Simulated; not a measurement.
# NH2, PBE: a self-consistent calculation at fixed positions

Program: an electronic-structure code (development build), plane waves with its own PAW datasets. The system is an isolated atom, molecule or cluster in a periodic box.

## Input

Lengths are in Å, energies in eV and positions fractional. Keys for the starting density, mixing and convergence are left out.

```yaml
crystal:
  lattice:
    - [8.068605, 0.0, 0.0]
    - [0.0, 9.306443, 0.0]
    - [0.0, 0.0, 8.935592]
  atoms:
    - { symbol: "N", position: [0.476203859, 0.535081924, 0.450058697], spin: 1.0 }
    - { symbol: H, position: [0.523796141, 0.424243282, 0.449840964] }
    - { symbol: H, position: [0.51150261, 0.575756718, 0.550159036] }
kpoints:
  mp_grid: { grid: [1, 1, 1], shift: [0.0, 0.0, 0.0] }
magnetization:
  spin_polarized: true
scf:
  occupations: { method: gaussian, width: 0.012 }
hamiltonian:
  pseudopotentials: { kind: paw }
  xc: pbe
basis:
  ecutwfc: 420
```

## Result

- Free energy: -414.0363 eV per cell, -138.0121 eV per atom (its zero depends on the PAW datasets)
- Energy extrapolated to zero smearing: -414.0363 eV per cell
- Valence electrons: 7
- k-points at the start of the run: 1
- Spin: collinear
- Total spin moment of the cell: about 1.0 μB

Electrons near each atom are the smooth valence density's integral over a sphere (radii in Å: N 1.02, H 0.66). The spheres may overlap, only waves up to 11 Å⁻¹ are summed, and the values aren't ionic charges. The spin moments are the program's own, from other spheres that don't overlap.

| Atom | Electrons | Spin moment, μB |
|---|---|---|
| N 1 | 4.89 | 0.24 |
| H 2 | 0.83 | -0.01 |
| H 3 | 0.98 | 0.00 |

Long-wave Fourier components of the smooth valence density, as its integral over the cell times exp(-iG·r), in electrons:

| h k l | d, Å | Re | Im |
|---|---|---|---|
| 0 1 0 | 9.306 | -6.37 | 1.14 |
| 0 0 1 | 8.936 | -6.29 | -1.62 |
| 1 0 0 | 8.069 | -6.48 | -0.62 |
| 0 1 1 | 6.446 | 5.89 | 0.48 |
| 0 1 -1 | 6.446 | 5.56 | -2.51 |
| 1 1 0 | 6.096 | 6.11 | -0.47 |
| 1 -1 0 | 6.096 | 5.69 | 1.63 |
| 1 0 1 | 5.989 | 5.58 | 2.02 |
| 1 0 -1 | 5.989 | 6.07 | -0.94 |
| 1 1 1 | 5.036 | -5.42 | -1.02 |
| 1 1 -1 | 5.036 | -5.58 | 1.88 |
| 1 -1 1 | 5.036 | -4.76 | -2.74 |
| 1 -1 -1 | 5.036 | -5.51 | -0.15 |
| 0 2 0 | 4.653 | 4.79 | -1.90 |

This state isn't known to be the ground state.
